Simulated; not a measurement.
# SbLa, PBE: a self-consistent calculation at fixed positions

Program: an electronic-structure code (development build), plane waves with its own PAW datasets. The cell is a known structure type with other elements put in, at an estimated volume. It was generated, and needn't be a real material.

## Input

Lengths are in Å, energies in eV and positions fractional. Keys for the starting density, mixing and convergence are left out.

```yaml
crystal:
  lattice:
    - [3.917246, 0.0, 0.0]
    - [0.0, 3.917246, 0.0]
    - [0.0, 0.0, 3.917246]
  atoms:
    - { symbol: Sb, position: [0.0, 0.0, 0.0] }
    - { symbol: La, position: [0.5, 0.5, 0.5] }
kpoints:
  mp_grid: { grid: [5, 5, 5], shift: [0.0, 0.0, 0.0] }
magnetization:
  spin_polarized: false
scf:
  occupations: { method: fermi_dirac, width: 0.0959 }
  lower_state_search: "off"
hamiltonian:
  pseudopotentials: { kind: paw }
  xc: pbe
basis:
  ecutwfc: 420
```

## Result

- Free energy: -12736.6183 eV per cell, -6368.3092 eV per atom (its zero depends on the PAW datasets)
- Energy extrapolated to zero smearing: -12736.5933 eV per cell
- Valence electrons: 26
- k-points at the start of the run: 10
- Spin: not polarised

Electrons near each atom are the smooth valence density's integral over a sphere (radii in Å: Sb 1.40, La 1.40). The spheres may overlap, only waves up to 11 Å⁻¹ are summed, and the values aren't ionic charges.

| Atom | Electrons |
|---|---|
| Sb 1 | 13.22 |
| La 2 | 8.21 |

Long-wave Fourier components of the smooth valence density, as the integral over the cell of the density times exp(-iG·r), in electrons:

| h k l | d, Å | Re | Im |
|---|---|---|---|
| 0 0 1 | 3.917 | 5.06 | 0.00 |
| 0 1 0 | 3.917 | 5.06 | 0.00 |
| 1 0 0 | 3.917 | 5.06 | 0.00 |
| 0 1 1 | 2.770 | 11.7 | 0.00 |
| 0 1 -1 | 2.770 | 11.7 | 0.00 |
| 1 0 1 | 2.770 | 11.7 | 0.00 |
| 1 0 -1 | 2.770 | 11.7 | 0.00 |
| 1 1 0 | 2.770 | 11.7 | 0.00 |
| 1 -1 0 | 2.770 | 11.7 | 0.00 |
| 1 1 1 | 2.262 | 4.43 | 0.00 |
| 1 1 -1 | 2.262 | 4.43 | 0.00 |
| 1 -1 1 | 2.262 | 4.43 | 0.00 |
| 1 -1 -1 | 2.262 | 4.43 | 0.00 |
| 0 0 2 | 1.959 | 6.89 | 0.00 |

This state isn't known to be the ground state.
